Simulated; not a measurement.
# CoW2B2, a composed functional: a self-consistent calculation at fixed positions

Program: an electronic-structure code (development build), plane waves with its own PAW datasets. The cell is strained, with displaced atoms. It was generated, and needn't be a real material.

## Input

Lengths are in Å, energies in eV and positions fractional. Keys for the starting density, mixing and convergence are left out.

```yaml
crystal:
  lattice:
    - [0.154193, 0.048425, 3.094044]
    - [3.642557, -2.314552, 1.683928]
    - [3.419632, 2.208005, -1.340549]
  atoms:
    - { symbol: Co, position: [0.946357, 0.005368, 0.983852] }
    - { symbol: W, position: [0.486421, 0.706379, 0.703851] }
    - { symbol: W, position: [0.462657, 0.295166, 0.274284] }
    - { symbol: B, position: [0.78879, 0.727972, 0.31629] }
    - { symbol: B, position: [0.208023, 0.288604, 0.715945] }
kpoints:
  mp_grid: { grid: [5, 3, 3], shift: [0, 0, 0] }
magnetization:
  spin_polarized: false
scf:
  occupations: { method: fermi_dirac, width: 0.0243 }
hamiltonian:
  pseudopotentials: { kind: paw }
  xc:
    exchange: hjs_pbesol
    correlation: pbesol
    exx: { coeff: 0.231, omega: 0.23 }
basis:
  ecutwfc: 420
```

## Result

The hybrid ran on the mesh above. Its free energy and density were then corrected to a 7×5×5 mesh, by adding the change that a PBEsol run showed between the two meshes.

- Free energy: -25984.3257 eV per cell, -5196.8651 eV per atom (its zero depends on the PAW datasets)
- Valence electrons: 51
- k-points at the start of the run: 23
- Spin: not polarised

Electrons near each atom are the smooth valence density's integral over a sphere (radii in Å: Co 1.39, W 1.40, B 1.15). The spheres may overlap, only waves up to 11 Å⁻¹ are summed, and the values aren't ionic charges.

| Atom | Electrons |
|---|---|
| Co 1 | 18.07 |
| W 2 | 12.93 |
| W 3 | 12.84 |
| B 4 | 3.41 |
| B 5 | 3.40 |

Long-wave Fourier components of the smooth valence density, as its integral over the cell times exp(-iG·r), in electrons:

| h k l | d, Å | Re | Im |
|---|---|---|---|
| 0 1 0 | 3.889 | 8.29 | -0.42 |
| 0 0 1 | 3.775 | 8.81 | 1.27 |
| 0 1 1 | 3.517 | 1.87 | -0.60 |
| 1 1 0 | 2.931 | 12.1 | 4.34 |
| 1 0 -1 | 2.725 | 13.2 | 2.92 |
| 1 0 0 | 2.595 | -0.37 | 1.97 |
| 1 1 -1 | 2.516 | 0.23 | 1.36 |
| 0 1 -1 | 2.284 | 19.0 | -2.27 |
| 1 1 1 | 2.156 | 17.8 | 5.78 |
| 1 2 0 | 2.149 | 17.8 | 3.90 |
| 0 2 1 | 2.114 | 16.0 | 0.73 |
| 0 1 2 | 2.059 | 14.5 | 2.51 |
| 1 -1 -1 | 2.026 | 15.9 | 3.22 |
| 1 2 1 | 1.962 | 3.13 | 2.59 |

This state isn't known to be the ground state.
